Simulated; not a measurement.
# S2CuTi, a composed functional: a self-consistent calculation at fixed positions

Program: an electronic-structure code (development build), plane waves with its own PAW datasets. The cell is a known structure type with other elements put in, at an estimated volume. It was generated, and needn't be a real material.

## Input

Lengths are in Å, energies in eV and positions fractional. Keys for the starting density, mixing and convergence are left out.

```yaml
crystal:
  lattice:
    - [1.75600828, 3.04149488, 0.0]
    - [-1.75600828, 3.04149488, 0.0]
    - [0.0, -2.02765993, 6.28236348]
  atoms:
    - { symbol: S, position: [0.735, 0.735, 0.205] }
    - { symbol: S, position: [0.2579, 0.2579, 0.7737] }
    - { symbol: Cu, position: [0.8517, 0.8517, 0.5551], spin: 1.0 }
    - { symbol: Ti, position: [0.0, 0.0, 0.0], spin: 1.0 }
kpoints:
  mp_grid: { grid: [6, 6, 3], shift: [0, 0, 0] }
magnetization:
  spin_polarized: true
scf:
  occupations: { method: fermi_dirac }
hamiltonian:
  pseudopotentials: { kind: paw }
  xc: { exchange: pbe, correlation: pbe, exx: { coeff: 0.424 } }
basis:
  ecutwfc: 420
```

## Result

- Free energy: -10934.4518 eV per cell, -2733.6130 eV per atom (its zero depends on the PAW datasets)
- Energy extrapolated to zero smearing: -10934.4518 eV per cell
- Valence electrons: 43
- k-points at the start of the run: 34
- Spin: collinear
- Total spin moment of the cell: about 1.0 μB

Electrons near each atom are the smooth valence density's integral over a sphere (radii in Å: S 1.32, Cu 1.40, Ti 1.40). The spheres may overlap, only waves up to 11 Å⁻¹ are summed, and the values aren't ionic charges. The spin moments are the program's own, from other spheres that don't overlap.

| Atom | Electrons | Spin moment, μB |
|---|---|---|
| S 1 | 5.65 | -0.01 |
| S 2 | 5.62 | 0.01 |
| Cu 3 | 18.62 | 0.02 |
| Ti 4 | 11.03 | 0.78 |

Long-wave Fourier components of the smooth valence density, as its integral over the cell times exp(-iG·r), in electrons:

| h k l | d, Å | Re | Im |
|---|---|---|---|
| 0 0 1 | 6.282 | -4.17 | 6.12 |
| 0 0 2 | 3.141 | 13.7 | -10.2 |
| 0 1 0 | 3.003 | 15.6 | 11.8 |
| 1 1 -1 | 3.003 | 15.6 | -11.8 |
| 1 0 0 | 3.003 | 15.6 | 11.8 |
| 0 1 -1 | 2.894 | -2.08 | -13.6 |
| 1 1 0 | 2.894 | -2.08 | 13.6 |
| 1 0 -1 | 2.894 | -2.08 | -13.6 |
| 0 1 1 | 2.555 | -1.39 | -7.15 |
| 1 1 -2 | 2.555 | -1.39 | 7.15 |
| 1 0 1 | 2.555 | -1.39 | -7.15 |
| 0 1 -2 | 2.367 | 3.94 | 13.1 |
| 1 1 1 | 2.367 | 3.94 | -13.1 |
| 1 0 -2 | 2.367 | 3.94 | 13.1 |

This state isn't known to be the ground state.
